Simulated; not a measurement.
# Sc8Pt12Si8, a composed functional: a self-consistent calculation at fixed positions

Program: an electronic-structure code (development build), plane waves with its own PAW datasets. The cell is a crystal's, with a point defect. It was generated, and needn't be a real material.

## Input

Lengths are in Å, energies in eV and positions fractional. Keys for the starting density, mixing and convergence are left out.

```yaml
crystal:
  lattice:
    - [6.252973, 0.090977, 0.063551]
    - [0.124387, 8.782444, 0.044067]
    - [0.080728, 0.040942, 8.121746]
  atoms:
    - { symbol: Sc, position: [0.394473, 0.166912, 0.988071] }
    - { symbol: Sc, position: [0.394978, 0.165184, 0.492572] }
    - { symbol: Sc, position: [0.603209, 0.842036, 0.998359] }
    - { symbol: Sc, position: [0.629115, 0.819567, 0.501818] }
    - { symbol: Sc, position: [0.898972, 0.331699, 0.995586] }
    - { symbol: Sc, position: [0.897938, 0.335736, 0.497621] }
    - { symbol: Pt, position: [0.124982, 0.669135, 0.99432] }
    - { symbol: Sc, position: [0.096598, 0.674591, 0.495448] }
    - { symbol: Sc, position: [0.18495, 0.405307, 0.241033] }
    - { symbol: Pt, position: [0.194439, 0.394527, 0.740518] }
    - { symbol: Pt, position: [0.793223, 0.579008, 0.249916] }
    - { symbol: Pt, position: [0.800376, 0.588154, 0.757755] }
    - { symbol: Pt, position: [0.697305, 0.088849, 0.239984] }
    - { symbol: Pt, position: [0.675687, 0.085543, 0.74551] }
    - { symbol: Pt, position: [0.315691, 0.909668, 0.241605] }
    - { symbol: Pt, position: [0.2989, 0.917286, 0.750271] }
    - { symbol: Pt, position: [0.005368, 0.998754, 0.996336] }
    - { symbol: Pt, position: [0.999695, 0.997798, 0.495671] }
    - { symbol: Pt, position: [0.495072, 0.503433, 0.001555] }
    - { symbol: Pt, position: [0.475922, 0.498554, 0.497101] }
    - { symbol: Si, position: [0.074502, 0.153257, 0.246024] }
    - { symbol: Si, position: [0.088853, 0.155518, 0.765076] }
    - { symbol: Si, position: [0.913412, 0.86827, 0.247682] }
    - { symbol: Si, position: [0.924483, 0.862091, 0.744716] }
    - { symbol: Si, position: [0.568025, 0.337937, 0.245819] }
    - { symbol: Si, position: [0.570626, 0.344528, 0.752535] }
    - { symbol: Si, position: [0.423553, 0.649947, 0.249827] }
    - { symbol: Si, position: [0.422916, 0.645966, 0.755028] }
kpoints:
  mp_grid: { grid: [3, 2, 3], shift: [0.0, 0.0, 0.0] }
magnetization:
  spin_polarized: false
scf:
  occupations: { method: fermi_dirac, width: 0.1194 }
  lower_state_search: "off"
hamiltonian:
  pseudopotentials: { kind: paw }
  xc: { exchange: r2scan, correlation: pbe }
basis:
  ecutwfc: 500
```

## Result

- Free energy: -172681.4300 eV per cell, -6167.1939 eV per atom (its zero depends on the PAW datasets)
- Energy extrapolated to zero smearing: -172681.1686 eV per cell
- Valence electrons: 336
- k-points at the start of the run: 10
- Spin: not polarised

Electrons near each atom are the smooth valence density's integral over a sphere (radii in Å: Sc 1.40, Pt 1.40, Si 1.40). The spheres may overlap, only waves up to 11 Å⁻¹ are summed, and the values aren't ionic charges.

| Atom | Electrons |
|---|---|
| Sc 1 | 9.68 |
| Sc 2 | 9.57 |
| Sc 3 | 9.56 |
| Sc 4 | 9.53 |
| Sc 5 | 9.62 |
| Sc 6 | 9.56 |
| Pt 7 | 16.88 |
| Sc 8 | 9.56 |
| Sc 9 | 10.05 |
| Pt 10 | 17.34 |
| Pt 11 | 17.16 |
| Pt 12 | 17.14 |
| Pt 13 | 17.38 |
| Pt 14 | 17.26 |
| Pt 15 | 17.21 |
| Pt 16 | 17.28 |
| Pt 17 | 17.40 |
| Pt 18 | 17.34 |
| Pt 19 | 17.38 |
| Pt 20 | 17.31 |
| Si 21 | 4.04 |
| Si 22 | 4.16 |
| Si 23 | 4.02 |
| Si 24 | 4.02 |
| Si 25 | 4.01 |
| Si 26 | 4.01 |
| Si 27 | 4.06 |
| Si 28 | 3.93 |

Long-wave Fourier components of the smooth valence density, as its integral over the cell times exp(-iG·r), in electrons:

| h k l | d, Å | Re | Im |
|---|---|---|---|
| 0 1 0 | 8.779 | 4.42 | 6.87 |
| 0 0 1 | 8.120 | 9.20 | 7.04 |
| 1 0 0 | 6.250 | 0.02 | -1.81 |
| 0 1 1 | 5.990 | 2.47 | 2.08 |
| 0 1 -1 | 5.933 | -5.13 | 9.03 |
| 1 1 0 | 5.162 | 12.5 | 1.60 |
| 1 -1 0 | 5.024 | 3.85 | -6.43 |
| 1 0 1 | 5.001 | 9.94 | -2.64 |
| 1 0 -1 | 4.906 | -5.79 | -6.88 |
| 1 1 1 | 4.400 | -1.17 | -6.71 |
| 0 2 0 | 4.390 | 60.5 | -7.87 |
| 1 1 -1 | 4.313 | 7.97 | 9.53 |
| 1 -1 1 | 4.293 | -11.0 | 0.75 |
| 1 -1 -1 | 4.253 | -7.34 | -4.40 |

This state isn't known to be the ground state.
